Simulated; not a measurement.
# O6Cs2Nb, r2SCAN: a self-consistent calculation at fixed positions

Program: an electronic-structure code (development build), plane waves with its own PAW datasets. The cell is a known structure type with other elements put in, at an estimated volume. It was generated, and needn't be a real material.

## Input

Lengths are in Å, energies in eV and positions fractional. Keys for the starting density, mixing and convergence are left out.

```yaml
crystal:
  lattice:
    - [0.0, 4.45190361, 0.0]
    - [4.45190361, 0.0, 0.0]
    - [2.22595181, 2.22595181, -8.70456551]
  atoms:
    - { symbol: O, position: [0.31, 0.31, 0.88] }
    - { symbol: O, position: [0.69, 0.19, 0.12] }
    - { symbol: O, position: [0.81, 0.81, 0.88] }
    - { symbol: O, position: [0.19, 0.69, 0.12] }
    - { symbol: O, position: [0.75, 0.25, 0.5] }
    - { symbol: O, position: [0.25, 0.75, 0.5] }
    - { symbol: Cs, position: [0.174, 0.174, 0.652] }
    - { symbol: Cs, position: [0.826, 0.826, 0.348] }
    - { symbol: Nb, position: [0.5, 0.5, 0.0] }
kpoints:
  mp_grid: { grid: [4, 4, 2], shift: [0.5, 0.5, 0.0] }
magnetization:
  spin_polarized: false
scf:
  occupations: { method: cold, width: 0.2327 }
  lower_state_search: "off"
hamiltonian:
  pseudopotentials: { kind: paw }
  xc: r2scan
basis:
  ecutwfc: 500
```

## Result

- Free energy: -19336.1540 eV per cell, -2148.4616 eV per atom (its zero depends on the PAW datasets)
- Energy extrapolated to zero smearing: -19336.1659 eV per cell
- Valence electrons: 67
- k-points at the start of the run: 12
- Spin: not polarised

Electrons near each atom are the smooth valence density's integral over a sphere (radii in Å: O 0.95, Cs 1.40, Nb 1.40). The spheres may overlap, only waves up to 11 Å⁻¹ are summed, and the values aren't ionic charges.

| Atom | Electrons |
|---|---|
| O 1 | 5.57 |
| O 2 | 5.57 |
| O 3 | 5.57 |
| O 4 | 5.57 |
| O 5 | 5.37 |
| O 6 | 5.37 |
| Cs 7 | 6.66 |
| Cs 8 | 6.66 |
| Nb 9 | 12.14 |

Long-wave Fourier components of the smooth valence density, as its integral over the cell times exp(-iG·r), in electrons:

| h k l | d, Å | Re | Im |
|---|---|---|---|
| 0 0 1 | 8.705 | 8.21 | 0.00 |
| 0 0 2 | 4.352 | 17.5 | 0.00 |
| 0 1 0 | 4.313 | -4.20 | 0.00 |
| 0 1 1 | 4.313 | -4.20 | 0.00 |
| 1 0 0 | 4.313 | -4.20 | 0.00 |
| 1 0 1 | 4.313 | -4.20 | 0.00 |
| 0 1 2 | 3.532 | -15.4 | 0.00 |
| 0 1 -1 | 3.532 | -15.4 | 0.00 |
| 1 0 2 | 3.532 | -15.4 | 0.00 |
| 1 0 -1 | 3.532 | -15.4 | 0.00 |
| 1 1 1 | 3.148 | 4.29 | 0.00 |
| 1 -1 0 | 3.148 | 4.29 | 0.00 |
| 1 1 0 | 2.960 | 12.0 | 12.1 |
| 1 1 2 | 2.960 | 12.0 | -12.1 |

This state isn't known to be the ground state.
